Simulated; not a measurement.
# Os2Sb2Cd2O2, PBE with spin-orbit coupling: a self-consistent calculation at fixed positions

Program: an electronic-structure code (development build), plane waves with its own PAW datasets. The cell is a known structure type with other elements put in, at an estimated volume. It was generated, and needn't be a real material.

## Input

Lengths are in Å, energies in eV and positions fractional. Keys for the starting density, mixing and convergence are left out.

```yaml
crystal:
  lattice:
    - [3.948115, 0.0, 0.0]
    - [0.0, 3.948115, 0.0]
    - [0.0, 0.0, 8.640628]
  atoms:
    - { symbol: Os, position: [0.25, 0.25, 0.1239], spin: 2, spin_axis: [1.0, 0.0, 0.0] }
    - { symbol: Os, position: [0.75, 0.75, 0.8761], spin: 2, spin_axis: [1.0, 0.0, 0.0] }
    - { symbol: Sb, position: [0.25, 0.25, 0.6951] }
    - { symbol: Sb, position: [0.75, 0.75, 0.3049] }
    - { symbol: Cd, position: [0.75, 0.25, 0.5] }
    - { symbol: Cd, position: [0.25, 0.75, 0.5] }
    - { symbol: O, position: [0.75, 0.25, 0.0] }
    - { symbol: O, position: [0.25, 0.75, 0.0] }
kpoints:
  mp_grid: { grid: [5, 5, 2], shift: [0.5, 0.5, 0.5] }
magnetization:
  noncollinear: true
  spin_orbit: true
scf:
  occupations: { method: fermi_dirac, width: 0.0202 }
hamiltonian:
  pseudopotentials: { kind: paw_fr }
  xc: pbe
basis:
  ecutwfc: 420
```

## Result

- Free energy: -53437.6799 eV per cell, -6679.7100 eV per atom (its zero depends on the PAW datasets)
- Energy extrapolated to zero smearing: -53437.6765 eV per cell
- Valence electrons: 114
- k-points at the start of the run: 9
- Spin: spinor wavefunctions, with every site's spin moment under 0.01 μB

Electrons near each atom are the smooth valence density's integral over a sphere (radii in Å: Os 1.40, Sb 1.40, Cd 1.40, O 0.95). The spheres may overlap, only waves up to 11 Å⁻¹ are summed, and the values aren't ionic charges.

| Atom | Electrons |
|---|---|
| Os 1 | 14.39 |
| Os 2 | 14.39 |
| Sb 3 | 13.38 |
| Sb 4 | 13.38 |
| Cd 5 | 19.30 |
| Cd 6 | 19.30 |
| O 7 | 5.53 |
| O 8 | 5.53 |

Long-wave Fourier components of the smooth valence density, as its integral over the cell times exp(-iG·r), in electrons:

| h k l | d, Å | Re | Im |
|---|---|---|---|
| 0 0 1 | 8.641 | -14.5 | 0.00 |
| 0 0 2 | 4.320 | 25.5 | 0.00 |
| 0 1 1 | 3.591 | 4.23 | 0.00 |
| 0 1 -1 | 3.591 | -4.23 | 0.00 |
| 1 0 1 | 3.591 | 4.23 | 0.00 |
| 1 0 -1 | 3.591 | -4.23 | 0.00 |
| 0 1 2 | 2.914 | -28.5 | 0.00 |
| 0 1 -2 | 2.914 | 28.5 | 0.00 |
| 1 0 2 | 2.914 | -28.5 | 0.00 |
| 1 0 -2 | 2.914 | 28.5 | 0.00 |
| 0 0 3 | 2.880 | -14.8 | 0.00 |
| 1 1 0 | 2.792 | 0.34 | 0.00 |
| 1 -1 0 | 2.792 | -0.34 | 0.00 |
| 1 1 1 | 2.656 | -22.4 | 0.00 |

This state isn't known to be the ground state.
